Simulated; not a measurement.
# TeY, a composed functional: a self-consistent calculation at fixed positions

Program: an electronic-structure code (development build), plane waves with its own PAW datasets. The cell is a known structure type with other elements put in, at an estimated volume. It was generated, and needn't be a real material.

## Input

Lengths are in Å, energies in eV and positions fractional. Keys for the starting density, mixing and convergence are left out.

```yaml
crystal:
  lattice:
    - [3.737231, 0.0, 0.0]
    - [0.0, 3.737231, 0.0]
    - [0.0, 0.0, 3.737231]
  atoms:
    - { symbol: Te, position: [0.5, 0.5, 0.5] }
    - { symbol: "Y", position: [0.0, 0.0, 0.0] }
kpoints:
  mp_grid: { grid: [5, 5, 5], shift: [0.0, 0.0, 0.0] }
magnetization:
  spin_polarized: false
scf:
  occupations: { method: fermi_dirac, width: 0.0585 }
  lower_state_search: "off"
hamiltonian:
  pseudopotentials: { kind: paw }
  xc: { exchange: r2scan, correlation: pbe }
basis:
  ecutwfc: 500
```

## Result

- Free energy: -10856.4371 eV per cell, -5428.2185 eV per atom (its zero depends on the PAW datasets)
- Energy extrapolated to zero smearing: -10856.4193 eV per cell
- Valence electrons: 27
- k-points at the start of the run: 10
- Spin: not polarised

Electrons near each atom are the smooth valence density's integral over a sphere (radii in Å: Te 1.40, Y 1.40). The spheres may overlap, only waves up to 11 Å⁻¹ are summed, and the values aren't ionic charges.

| Atom | Electrons |
|---|---|
| Te 1 | 14.29 |
| Y 2 | 8.84 |

Long-wave Fourier components of the smooth valence density, as its integral over the cell times exp(-iG·r), in electrons:

| h k l | d, Å | Re | Im |
|---|---|---|---|
| 0 0 1 | 3.737 | -4.67 | 0.00 |
| 0 1 0 | 3.737 | -4.67 | 0.00 |
| 1 0 0 | 3.737 | -4.67 | 0.00 |
| 0 1 1 | 2.643 | 12.8 | 0.00 |
| 0 1 -1 | 2.643 | 12.8 | 0.00 |
| 1 0 1 | 2.643 | 12.8 | 0.00 |
| 1 0 -1 | 2.643 | 12.8 | 0.00 |
| 1 1 0 | 2.643 | 12.8 | 0.00 |
| 1 -1 0 | 2.643 | 12.8 | 0.00 |
| 1 1 1 | 2.158 | -3.26 | 0.00 |
| 1 1 -1 | 2.158 | -3.26 | 0.00 |
| 1 -1 1 | 2.158 | -3.26 | 0.00 |
| 1 -1 -1 | 2.158 | -3.26 | 0.00 |
| 0 0 2 | 1.869 | 7.83 | 0.00 |

This state isn't known to be the ground state.
